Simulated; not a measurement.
# BiTiO3, PBE0: a self-consistent calculation at fixed positions

Program: an electronic-structure code (development build), plane waves with its own PAW datasets. The cell is a known structure type with other elements put in, at an estimated volume. It was generated, and needn't be a real material.

## Input

Lengths are in Å, energies in eV and positions fractional. Keys for the starting density, mixing and convergence are left out.

```yaml
crystal:
  lattice:
    - [3.91813901, 0.0, 0.0]
    - [0.0, 3.91813901, 0.0]
    - [0.0, 0.0, 4.05200006]
  atoms:
    - { symbol: Bi, position: [0.0, 0.0, 0.0] }
    - { symbol: Ti, position: [0.5, 0.5, 0.5284], spin: 0.7 }
    - { symbol: O, position: [0.5, 0.5, 0.084] }
    - { symbol: O, position: [0.5, 0.0, 0.582] }
    - { symbol: O, position: [0.0, 0.5, 0.582] }
  symmetry: { detect: false, time_reversal: true }
kpoints:
  mp_grid: { grid: [5, 5, 5], shift: [0, 0, 0] }
magnetization:
  spin_polarized: true
scf:
  occupations: { method: gaussian, width: 0.1298 }
hamiltonian:
  pseudopotentials: { kind: paw }
  xc: pbe0
basis:
  ecutwfc: 420
```

## Result

- Free energy: -16600.3320 eV per cell, -3320.0664 eV per atom (its zero depends on the PAW datasets)
- Energy extrapolated to zero smearing: -16600.3320 eV per cell
- Valence electrons: 45
- k-points at the start of the run: 63
- Spin: collinear
- Total spin moment of the cell: about 0.9 μB

Electrons near each atom are the smooth valence density's integral over a sphere (radii in Å: Bi 1.40, Ti 1.40, O 0.95). The spheres may overlap, only waves up to 11 Å⁻¹ are summed, and the values aren't ionic charges. The spin moments are the program's own, from other spheres that don't overlap.

| Atom | Electrons | Spin moment, μB |
|---|---|---|
| Bi 1 | 12.45 | 0.15 |
| Ti 2 | 12.02 | 0.27 |
| O 3 | 5.74 | 0.00 |
| O 4 | 5.74 | 0.00 |
| O 5 | 5.74 | 0.00 |

Long-wave Fourier components of the smooth valence density, as its integral over the cell times exp(-iG·r), in electrons:

| h k l | d, Å | Re | Im |
|---|---|---|---|
| 0 0 1 | 4.052 | -3.12 | 4.01 |
| 0 1 0 | 3.918 | -3.82 | 0.00 |
| 1 0 0 | 3.918 | -3.82 | 0.00 |
| 0 1 1 | 2.817 | 10.2 | 0.99 |
| 0 1 -1 | 2.817 | 10.2 | -0.99 |
| 1 0 1 | 2.817 | 10.2 | 0.99 |
| 1 0 -1 | 2.817 | 10.2 | -0.99 |
| 1 1 0 | 2.771 | 9.57 | 0.00 |
| 1 -1 0 | 2.771 | 9.57 | 0.00 |
| 1 1 1 | 2.287 | 9.41 | -4.40 |
| 1 1 -1 | 2.287 | 9.41 | 4.40 |
| 1 -1 1 | 2.287 | 9.41 | -4.40 |
| 1 -1 -1 | 2.287 | 9.41 | 4.40 |
| 0 0 2 | 2.026 | 13.8 | -9.77 |

This state isn't known to be the ground state. A hybrid can settle in a wrong state on a partly filled d or f shell, so these values are doubtful.
